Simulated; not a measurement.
# Os2O4, PBE: a self-consistent calculation at fixed positions

Program: an electronic-structure code (development build), plane waves with its own PAW datasets. The cell is a known structure type with other elements put in, at an estimated volume. It was generated, and needn't be a real material.

## Input

Lengths are in Å, energies in eV and positions fractional. Keys for the starting density, mixing and convergence are left out.

```yaml
crystal:
  lattice:
    - [4.57643202, 0.0, 0.0]
    - [0.0, 4.57643202, 0.0]
    - [0.0, 0.0, 3.00832526]
  atoms:
    - { symbol: Os, position: [0.0, 0.0, 0.0], spin: 2.0 }
    - { symbol: Os, position: [0.5, 0.5, 0.5], spin: 2.0 }
    - { symbol: O, position: [0.304, 0.304, 0.0] }
    - { symbol: O, position: [0.696, 0.696, 0.0] }
    - { symbol: O, position: [0.804, 0.196, 0.5] }
    - { symbol: O, position: [0.196, 0.804, 0.5] }
kpoints:
  mp_grid: { grid: [4, 4, 6], shift: [0.0, 0.0, 0.5] }
magnetization:
  spin_polarized: true
scf:
  occupations: { method: fermi_dirac, width: 0.0931 }
hamiltonian:
  pseudopotentials: { kind: paw }
  xc: pbe
basis:
  ecutwfc: 420
```

## Result

- Free energy: -25034.0442 eV per cell, -4172.3407 eV per atom (its zero depends on the PAW datasets)
- Energy extrapolated to zero smearing: -25033.9831 eV per cell
- Valence electrons: 56
- k-points at the start of the run: 48 (the crystal's symmetry wasn't imposed)
- Spin: collinear
- Total spin moment of the cell: about 0.0 μB

Electrons near each atom are the smooth valence density's integral over a sphere (radii in Å: Os 1.40, O 0.95). The spheres may overlap, only waves up to 11 Å⁻¹ are summed, and the values aren't ionic charges. The spin moments are the program's own, from other spheres that don't overlap.

| Atom | Electrons | Spin moment, μB |
|---|---|---|
| Os 1 | 15.63 | -0.14 |
| Os 2 | 15.63 | 0.14 |
| O 3 | 5.83 | 0.01 |
| O 4 | 5.83 | 0.01 |
| O 5 | 5.83 | -0.01 |
| O 6 | 5.83 | -0.01 |

Long-wave Fourier components of the smooth valence density, as its integral over the cell times exp(-iG·r), in electrons:

| h k l | d, Å | Re | Im |
|---|---|---|---|
| 1 1 0 | 3.236 | 21.2 | 0.00 |
| 1 -1 0 | 3.236 | 21.2 | 0.00 |
| 0 1 1 | 2.514 | 9.55 | 0.00 |
| 0 1 -1 | 2.514 | 9.55 | 0.00 |
| 1 0 1 | 2.514 | 9.55 | 0.00 |
| 1 0 -1 | 2.514 | 9.55 | 0.00 |
| 0 2 0 | 2.288 | 1.98 | 0.00 |
| 2 0 0 | 2.288 | 1.98 | 0.00 |
| 1 1 1 | 2.203 | -12.0 | 0.00 |
| 1 1 -1 | 2.203 | -12.0 | 0.00 |
| 1 -1 1 | 2.203 | 12.0 | 0.00 |
| 1 -1 -1 | 2.203 | 12.0 | 0.00 |
| 1 2 0 | 2.047 | 7.41 | 0.00 |
| 1 -2 0 | 2.047 | -7.41 | 0.00 |

This state isn't known to be the ground state.
